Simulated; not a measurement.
# Fe2P4Cs2, a composed functional: a self-consistent calculation at fixed positions

Program: an electronic-structure code (development build), plane waves with its own PAW datasets. The cell is a known structure type with other elements put in, then strained and with its atoms displaced. It was generated, and needn't be a real material.

## Input

Lengths are in Å, energies in eV and positions fractional. Keys for the starting density, mixing and convergence are left out.

```yaml
crystal:
  lattice:
    - [6.294395, 0.021451, -0.020947]
    - [-3.12862, 5.4423, 0.008571]
    - [-0.030774, -3.637275, 5.56854]
  atoms:
    - { symbol: Fe, position: [0.368765, 0.736464, 0.106538] }
    - { symbol: Fe, position: [0.627002, 0.257863, 0.859873] }
    - { symbol: P, position: [0.486787, 0.975952, 0.485844] }
    - { symbol: P, position: [0.502287, 0.995365, 0.014719] }
    - { symbol: P, position: [0.98575, 0.495409, 0.001023] }
    - { symbol: P, position: [0.498912, 0.491887, 0.992869] }
    - { symbol: Cs, position: [0.130481, 0.244005, 0.356414] }
    - { symbol: Cs, position: [0.885183, 0.765071, 0.638403] }
kpoints:
  mp_grid: { grid: [2, 3, 2], shift: [0, 0, 0] }
magnetization:
  spin_polarized: false
scf:
  occupations: { method: fermi_dirac }
hamiltonian:
  pseudopotentials: { kind: paw }
  xc: { preset: r2scan0, exx: 0.148 }
basis:
  ecutwfc: 500
```

## Result

The hybrid ran on the mesh above. Its free energy and density were then corrected to a 4×4×3 mesh, by adding the change that an r2SCAN run showed between the two meshes.

- Free energy: -23375.5423 eV per cell, -2921.9428 eV per atom (its zero depends on the PAW datasets)
- Valence electrons: 70
- k-points at the start of the run: 8
- Spin: not polarised

Electrons near each atom are the smooth valence density's integral over a sphere (radii in Å: Fe 1.40, P 1.39, Cs 1.40). The spheres may overlap, only waves up to 11 Å⁻¹ are summed, and the values aren't ionic charges.

| Atom | Electrons |
|---|---|
| Fe 1 | 17.53 |
| Fe 2 | 17.31 |
| P 3 | 4.76 |
| P 4 | 5.39 |
| P 5 | 5.43 |
| P 6 | 5.51 |
| Cs 7 | 6.69 |
| Cs 8 | 6.69 |

Long-wave Fourier components of the smooth valence density, as its integral over the cell times exp(-iG·r), in electrons:

| h k l | d, Å | Re | Im |
|---|---|---|---|
| 0 0 1 | 5.567 | 19.9 | 1.57 |
| 1 0 0 | 5.187 | -18.3 | -0.66 |
| 0 1 -1 | 5.185 | -19.7 | 1.55 |
| 1 -1 0 | 5.177 | -17.7 | -0.05 |
| 1 0 -1 | 4.587 | 1.47 | 0.07 |
| 0 1 0 | 4.564 | -1.08 | 0.29 |
| 1 -1 1 | 4.544 | 1.51 | 0.39 |
| 1 -1 -1 | 3.320 | -31.3 | 2.17 |
| 0 1 -2 | 3.316 | -30.9 | 5.59 |
| 1 0 1 | 3.309 | -31.2 | -1.98 |
| 1 1 -1 | 3.157 | 30.1 | -2.58 |
| 2 -1 0 | 3.147 | 30.2 | -0.55 |
| 1 -2 1 | 3.139 | 29.9 | 2.41 |
| 1 0 -2 | 2.858 | 8.02 | -2.65 |

This state isn't known to be the ground state.
